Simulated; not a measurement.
# Te2F2Br2Ni3Se2, a composed functional: a self-consistent calculation at fixed positions

Program: an electronic-structure code (development build), plane waves with its own PAW datasets. The cell is a stack of two films. It was generated, and needn't be a real material.

## Input

Lengths are in Å, energies in eV and positions fractional. Keys for the starting density, mixing and convergence are left out.

```yaml
crystal:
  lattice:
    - [4.011664, -0.015987, 0.09517]
    - [0.028012, -7.290717, -0.097816]
    - [0.164349, 0.096408, 6.878038]
  atoms:
    - { symbol: Te, position: [0.528226, 0.261409, 0.34936] }
    - { symbol: Te, position: [0.024828, 0.901225, 0.246899] }
    - { symbol: F, position: [0.04284, 0.1376, 0.442064] }
    - { symbol: F, position: [0.529127, 0.020547, 0.152976] }
    - { symbol: Br, position: [0.526296, 0.631555, 0.064392] }
    - { symbol: Br, position: [0.024971, 0.524092, 0.534821] }
    - { symbol: Ni, position: [0.658042, 0.865983, 0.74416], spin: 2.0 }
    - { symbol: Ni, position: [0.423015, 0.48784, 0.835542], spin: -2.0 }
    - { symbol: Ni, position: [0.164705, 0.867656, 0.911936], spin: 2.0 }
    - { symbol: Se, position: [0.68004, 0.240142, 0.670597] }
    - { symbol: Se, position: [0.166443, 0.743686, 0.652136] }
kpoints:
  mp_grid: { grid: [5, 3, 3], shift: [0.0, 0.0, 0.5] }
magnetization:
  spin_polarized: true
scf:
  occupations: { method: fermi_dirac }
hamiltonian:
  pseudopotentials: { kind: paw }
  xc: { exchange: r2scan, correlation: pbe }
basis:
  ecutwfc: 500
```

## Result

- Free energy: -49666.8991 eV per cell, -4515.1726 eV per atom (its zero depends on the PAW datasets)
- Energy extrapolated to zero smearing: -49666.7927 eV per cell
- Valence electrons: 146
- k-points at the start of the run: 23
- Spin: collinear
- Total spin moment of the cell: about 0.0 μB

Electrons near each atom are the smooth valence density's integral over a sphere (radii in Å: Te 1.40, F 0.96, Br 1.40, Ni 1.38, Se 1.40). The spheres may overlap, only waves up to 11 Å⁻¹ are summed, and the values aren't ionic charges. The spin moments are the program's own, from other spheres that don't overlap.

| Atom | Electrons | Spin moment, μB |
|---|---|---|
| Te 1 | 14.16 | 0.00 |
| Te 2 | 14.10 | 0.00 |
| F 3 | 6.82 | 0.00 |
| F 4 | 6.76 | 0.00 |
| Br 5 | 6.69 | 0.00 |
| Br 6 | 6.97 | 0.00 |
| Ni 7 | 17.81 | -0.02 |
| Ni 8 | 18.16 | 0.00 |
| Ni 9 | 18.36 | -0.01 |
| Se 10 | 15.33 | 0.00 |
| Se 11 | 16.47 | 0.00 |

Long-wave Fourier components of the smooth valence density, as its integral over the cell times exp(-iG·r), in electrons:

| h k l | d, Å | Re | Im |
|---|---|---|---|
| 0 1 0 | 7.288 | 17.8 | 17.4 |
| 0 0 1 | 6.870 | -3.59 | 30.9 |
| 0 1 -1 | 5.070 | 23.0 | 35.1 |
| 0 1 1 | 4.931 | -17.6 | 9.03 |
| 1 0 0 | 4.008 | -13.2 | -7.06 |
| 0 2 0 | 3.644 | -11.7 | 28.8 |
| 1 0 1 | 3.536 | -10.2 | -23.8 |
| 1 1 0 | 3.525 | 40.3 | 28.6 |
| 1 -1 0 | 3.499 | -3.75 | -16.1 |
| 0 0 2 | 3.435 | -30.8 | 7.43 |
| 1 0 -1 | 3.392 | -9.21 | 0.16 |
| 0 2 -1 | 3.257 | 39.6 | 23.5 |
| 1 -1 1 | 3.190 | -3.54 | -9.02 |
| 0 2 1 | 3.183 | 9.60 | 7.19 |

This state isn't known to be the ground state.
